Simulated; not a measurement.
# HgCdO2, PBE: a self-consistent calculation at fixed positions

Program: an electronic-structure code (development build), plane waves with its own PAW datasets. The cell is a crystal's, with a point defect. It was generated, and needn't be a real material.

## Input

Lengths are in Å, energies in eV and positions fractional. Keys for the starting density, mixing and convergence are left out.

```yaml
crystal:
  lattice:
    - [2.940579, 1.738029, 0.00986]
    - [2.926947, -1.714599, 0.029232]
    - [0.089076, 0.033477, -5.777047]
  atoms:
    - { symbol: Hg, position: [0.961124, 0.038011, 0.985164] }
    - { symbol: Cd, position: [0.536934, 0.478187, 0.518497] }
    - { symbol: O, position: [0.326003, 0.351919, 0.225419] }
    - { symbol: O, position: [0.678808, 0.605555, 0.791326] }
kpoints:
  mp_grid: { grid: [6, 6, 3], shift: [0.5, 0.0, 0.5] }
magnetization:
  spin_polarized: false
scf:
  occupations: { method: fermi_dirac }
hamiltonian:
  pseudopotentials: { kind: paw }
  xc: pbe
basis:
  ecutwfc: 420
```

## Result

- Free energy: -23198.1258 eV per cell, -5799.5314 eV per atom (its zero depends on the PAW datasets)
- Energy extrapolated to zero smearing: -23198.1230 eV per cell
- Valence electrons: 52
- k-points at the start of the run: 54
- Spin: not polarised

Electrons near each atom are the smooth valence density's integral over a sphere (radii in Å: Hg 1.40, Cd 1.40, O 0.95). The spheres may overlap, only waves up to 11 Å⁻¹ are summed, and the values aren't ionic charges.

| Atom | Electrons |
|---|---|
| Hg 1 | 18.65 |
| Cd 2 | 19.42 |
| O 3 | 5.57 |
| O 4 | 5.80 |

Long-wave Fourier components of the smooth valence density, as its integral over the cell times exp(-iG·r), in electrons:

| h k l | d, Å | Re | Im |
|---|---|---|---|
| 0 0 1 | 5.777 | 2.09 | 3.47 |
| 1 0 0 | 2.986 | -4.91 | 6.14 |
| 0 1 0 | 2.965 | -7.29 | -5.55 |
| 1 1 0 | 2.934 | 22.5 | -1.52 |
| 0 0 2 | 2.889 | 16.6 | 0.09 |
| 1 0 1 | 2.668 | 14.3 | 0.05 |
| 0 1 -1 | 2.644 | 26.9 | 0.29 |
| 1 0 -1 | 2.637 | 29.5 | 0.50 |
| 0 1 1 | 2.632 | 16.4 | -1.90 |
| 1 1 1 | 2.625 | 6.04 | 4.11 |
| 1 1 -1 | 2.607 | -8.96 | -2.59 |
| 1 0 2 | 2.091 | -0.83 | 7.85 |
| 0 1 -2 | 2.075 | 4.22 | -5.66 |
| 1 1 2 | 2.067 | 21.6 | -1.46 |

This state isn't known to be the ground state.
